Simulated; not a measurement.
# Ba2CoO6W, PBE: a self-consistent calculation at fixed positions

Program: an electronic-structure code (development build), plane waves with its own PAW datasets. The cell is strained, with displaced atoms. It was generated, and needn't be a real material.

## Input

Lengths are in Å, energies in eV and positions fractional. Keys for the starting density, mixing and convergence are left out.

```yaml
crystal:
  lattice:
    - [0.062749, 4.102853, 4.134325]
    - [4.149242, 0.034224, 4.16285]
    - [4.15397, 4.136105, 0.029497]
  atoms:
    - { symbol: Ba, position: [0.247915, 0.2676, 0.192393] }
    - { symbol: Ba, position: [0.749024, 0.742595, 0.74544] }
    - { symbol: Co, position: [0.990226, 0.047822, 0.002642] }
    - { symbol: O, position: [0.738442, 0.308362, 0.218781] }
    - { symbol: O, position: [0.229783, 0.806653, 0.233689] }
    - { symbol: O, position: [0.240507, 0.804576, 0.713887] }
    - { symbol: O, position: [0.730553, 0.268653, 0.73828] }
    - { symbol: O, position: [0.240808, 0.228244, 0.793879] }
    - { symbol: O, position: [0.690335, 0.775037, 0.291466] }
    - { symbol: W, position: [0.544144, 0.459947, 0.488898] }
kpoints:
  mp_grid: { grid: [4, 4, 4], shift: [0.0, 0.0, 0.0] }
magnetization:
  spin_polarized: false
scf:
  occupations: { method: fermi_dirac }
  lower_state_search: "off"
hamiltonian:
  pseudopotentials: { kind: paw }
  xc: pbe
basis:
  ecutwfc: 420
```

## Result

- Free energy: -30818.6281 eV per cell, -3081.8628 eV per atom (its zero depends on the PAW datasets)
- Energy extrapolated to zero smearing: -30818.5342 eV per cell
- Valence electrons: 87
- k-points at the start of the run: 36
- Spin: not polarised

Electrons near each atom are the smooth valence density's integral over a sphere (radii in Å: Ba 1.40, Co 1.39, O 0.95, W 1.40). The spheres may overlap, only waves up to 11 Å⁻¹ are summed, and the values aren't ionic charges.

| Atom | Electrons |
|---|---|
| Ba 1 | 7.46 |
| Ba 2 | 7.40 |
| Co 3 | 17.12 |
| O 4 | 5.83 |
| O 5 | 5.60 |
| O 6 | 5.53 |
| O 7 | 5.76 |
| O 8 | 5.69 |
| O 9 | 5.63 |
| W 10 | 13.16 |

Long-wave Fourier components of the smooth valence density, as its integral over the cell times exp(-iG·r), in electrons:

| h k l | d, Å | Re | Im |
|---|---|---|---|
| 1 1 1 | 4.804 | 1.28 | -4.24 |
| 0 0 1 | 4.759 | 6.57 | -0.56 |
| 0 1 0 | 4.751 | 5.96 | -6.87 |
| 1 0 0 | 4.708 | 3.23 | 3.00 |
| 1 1 0 | 4.133 | 22.4 | -9.66 |
| 0 1 1 | 4.120 | 21.5 | -6.09 |
| 1 0 1 | 4.102 | 22.9 | -3.37 |
| 1 2 1 | 2.939 | 15.2 | -1.42 |
| 1 1 2 | 2.931 | 15.5 | -4.88 |
| 2 1 1 | 2.912 | 16.6 | -5.18 |
| 0 1 -1 | 2.912 | 15.4 | -7.75 |
| 1 0 -1 | 2.898 | 17.3 | -5.04 |
| 1 -1 0 | 2.883 | 15.7 | -3.71 |
| 1 2 2 | 2.505 | 4.51 | -8.09 |

This state isn't known to be the ground state.
